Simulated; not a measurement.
# C14Rh2, r2SCAN: a self-consistent calculation at fixed positions

Program: an electronic-structure code (development build), plane waves with its own PAW datasets. The cell is a slab in vacuum. It was generated, and needn't be a real material.

## Input

Lengths are in Å, energies in eV and positions fractional. Keys for the starting density, mixing and convergence are left out.

```yaml
crystal:
  lattice:
    - [4.625363, 0.0, 0.0]
    - [1.877666, 8.560917, 0.0]
    - [0.0, 0.0, 13.019631]
  atoms:
    - { symbol: C, position: [0.800111, 0.905658, 0.173914] }
    - { symbol: C, position: [0.001579, 0.976736, 0.152422] }
    - { symbol: C, position: [0.953973, 0.358281, 0.197176] }
    - { symbol: C, position: [0.917543, 0.709016, 0.013097] }
    - { symbol: C, position: [0.390964, 0.993176, 0.19344] }
    - { symbol: C, position: [0.435765, 0.267636, 0.162836] }
    - { symbol: C, position: [0.748612, 0.947587, 0.013921] }
    - { symbol: C, position: [0.17215, 0.727382, 0.131783] }
    - { symbol: C, position: [0.371231, 0.511555, 0.121281] }
    - { symbol: C, position: [0.52994, 0.575836, 0.078804] }
    - { symbol: C, position: [0.560223, 0.180957, 0.035026] }
    - { symbol: C, position: [0.363033, 0.120953, 0.065028] }
    - { symbol: Rh, position: [0.654754, 0.749397, 0.13255] }
    - { symbol: Rh, position: [0.247658, 0.942541, 0.041317] }
    - { symbol: C, position: [0.955053, 0.479405, 0.064338] }
    - { symbol: C, position: [0.948479, 0.196761, 0.079904] }
kpoints:
  mp_grid: { grid: [4, 2, 1], shift: [0.0, 0.0, 0.0] }
magnetization:
  spin_polarized: false
scf:
  occupations: { method: fermi_dirac, width: 0.0249 }
  lower_state_search: "off"
hamiltonian:
  pseudopotentials: { kind: paw }
  xc: r2scan
basis:
  ecutwfc: 500
```

## Result

- Free energy: -16299.1426 eV per cell, -1018.6964 eV per atom (its zero depends on the PAW datasets)
- Energy extrapolated to zero smearing: -16299.1360 eV per cell
- Valence electrons: 90
- k-points at the start of the run: 6
- Spin: not polarised

Electrons near each atom are the smooth valence density's integral over a sphere (radii in Å: C 1.06, Rh 1.40). The spheres may overlap, only waves up to 11 Å⁻¹ are summed, and the values aren't ionic charges.

| Atom | Electrons |
|---|---|
| C 1 | 4.69 |
| C 2 | 4.52 |
| C 3 | 3.02 |
| C 4 | 3.42 |
| C 5 | 3.39 |
| C 6 | 3.18 |
| C 7 | 3.31 |
| C 8 | 3.48 |
| C 9 | 4.38 |
| C 10 | 4.71 |
| C 11 | 4.33 |
| C 12 | 4.81 |
| Rh 13 | 17.38 |
| Rh 14 | 17.17 |
| C 15 | 3.16 |
| C 16 | 3.27 |

Long-wave Fourier components of the smooth valence density, as its integral over the cell times exp(-iG·r), in electrons:

| h k l | d, Å | Re | Im |
|---|---|---|---|
| 0 0 1 | 13.020 | 66.4 | -47.4 |
| 0 1 0 | 8.561 | 19.2 | 18.2 |
| 0 1 1 | 7.153 | 25.8 | 7.49 |
| 0 1 -1 | 7.153 | 5.94 | 20.5 |
| 0 0 2 | 6.510 | 20.0 | -56.8 |
| 0 1 2 | 5.182 | 23.9 | -3.85 |
| 0 1 -2 | 5.182 | -4.18 | 11.3 |
| 1 0 0 | 4.518 | -5.88 | -0.83 |
| 1 1 0 | 4.404 | -8.25 | -12.4 |
| 0 0 3 | 4.340 | -8.66 | -33.8 |
| 0 2 0 | 4.280 | 0.45 | 6.31 |
| 1 0 1 | 4.268 | -1.61 | 1.64 |
| 1 0 -1 | 4.268 | -6.60 | -7.46 |
| 1 1 1 | 4.172 | -11.0 | -3.88 |

This state isn't known to be the ground state.
